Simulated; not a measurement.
# Gd2Ru4Tl2C2, PBE: a self-consistent calculation at fixed positions

Program: an electronic-structure code (development build), plane waves with its own PAW datasets. The cell is a known structure type with other elements put in, then strained and with its atoms displaced. It was generated, and needn't be a real material.

## Input

Lengths are in Å, energies in eV and positions fractional. Keys for the starting density, mixing and convergence are left out.

```yaml
crystal:
  lattice:
    - [4.126457, 0.001023, -0.039531]
    - [2.06175, -6.024937, -0.098102]
    - [0.073871, -0.101302, -7.663214]
  atoms:
    - { symbol: Gd, position: [0.037117, 0.896352, 0.752485], spin: 7.0 }
    - { symbol: Gd, position: [0.983307, 0.088834, 0.246464], spin: -7.0 }
    - { symbol: Ru, position: [0.660005, 0.666071, 0.435627], spin: 2.0 }
    - { symbol: Ru, position: [0.325072, 0.348918, 0.932492], spin: -2.0 }
    - { symbol: Ru, position: [0.341156, 0.336304, 0.561289], spin: 2.0 }
    - { symbol: Ru, position: [0.646239, 0.672502, 0.072658], spin: -2.0 }
    - { symbol: Tl, position: [0.787041, 0.455426, 0.748431], spin: 0.0 }
    - { symbol: Tl, position: [0.224304, 0.548405, 0.243797], spin: 0.0 }
    - { symbol: C, position: [0.492686, 0.000311, 0.000302], spin: 0.0 }
    - { symbol: C, position: [0.502941, 0.982762, 0.505027], spin: 0.0 }
kpoints:
  mp_grid: { grid: [5, 3, 3], shift: [0.5, 0.0, 0.5] }
magnetization:
  spin_polarized: true
scf:
  occupations: { method: fermi_dirac }
hamiltonian:
  pseudopotentials: { kind: paw }
  xc: pbe
basis:
  ecutwfc: 420
```

## Result

- Free energy: -65566.0034 eV per cell, -6556.6003 eV per atom (its zero depends on the PAW datasets)
- Energy extrapolated to zero smearing: -65565.8310 eV per cell
- Valence electrons: 134
- k-points at the start of the run: 23
- Spin: collinear
- Total spin moment of the cell: about 0.1 μB

Electrons near each atom are the smooth valence density's integral over a sphere (radii in Å: Gd 1.40, Ru 1.40, Tl 1.40, C 1.06). The spheres may overlap, only waves up to 11 Å⁻¹ are summed, and the values aren't ionic charges. The spin moments are the program's own, from other spheres that don't overlap.

| Atom | Electrons | Spin moment, μB |
|---|---|---|
| Gd 1 | 15.56 | 6.88 |
| Gd 2 | 15.56 | -6.86 |
| Ru 3 | 15.24 | 0.00 |
| Ru 4 | 15.15 | 0.02 |
| Ru 5 | 15.08 | 0.01 |
| Ru 6 | 15.25 | 0.00 |
| Tl 7 | 11.76 | 0.00 |
| Tl 8 | 11.80 | 0.00 |
| C 9 | 3.54 | 0.00 |
| C 10 | 3.56 | 0.00 |

Long-wave Fourier components of the smooth valence density, as its integral over the cell times exp(-iG·r), in electrons:

| h k l | d, Å | Re | Im |
|---|---|---|---|
| 0 0 1 | 7.660 | 0.41 | -0.57 |
| 0 1 0 | 6.024 | -17.8 | 2.87 |
| 0 1 1 | 4.797 | 7.92 | -0.69 |
| 0 1 -1 | 4.676 | -7.74 | 1.53 |
| 1 0 0 | 3.904 | -2.87 | -2.92 |
| 1 1 0 | 3.902 | -2.34 | -0.97 |
| 0 0 2 | 3.830 | -5.10 | -1.37 |
| 1 1 1 | 3.515 | -9.01 | -0.32 |
| 1 0 1 | 3.492 | 3.97 | -0.43 |
| 1 0 -1 | 3.465 | -2.26 | -2.80 |
| 1 1 -1 | 3.440 | 10.6 | 0.75 |
| 0 1 2 | 3.271 | -12.7 | -1.29 |
| 0 1 -2 | 3.194 | -13.7 | -0.56 |
| 0 2 0 | 3.012 | 5.45 | 2.22 |

This state isn't known to be the ground state.
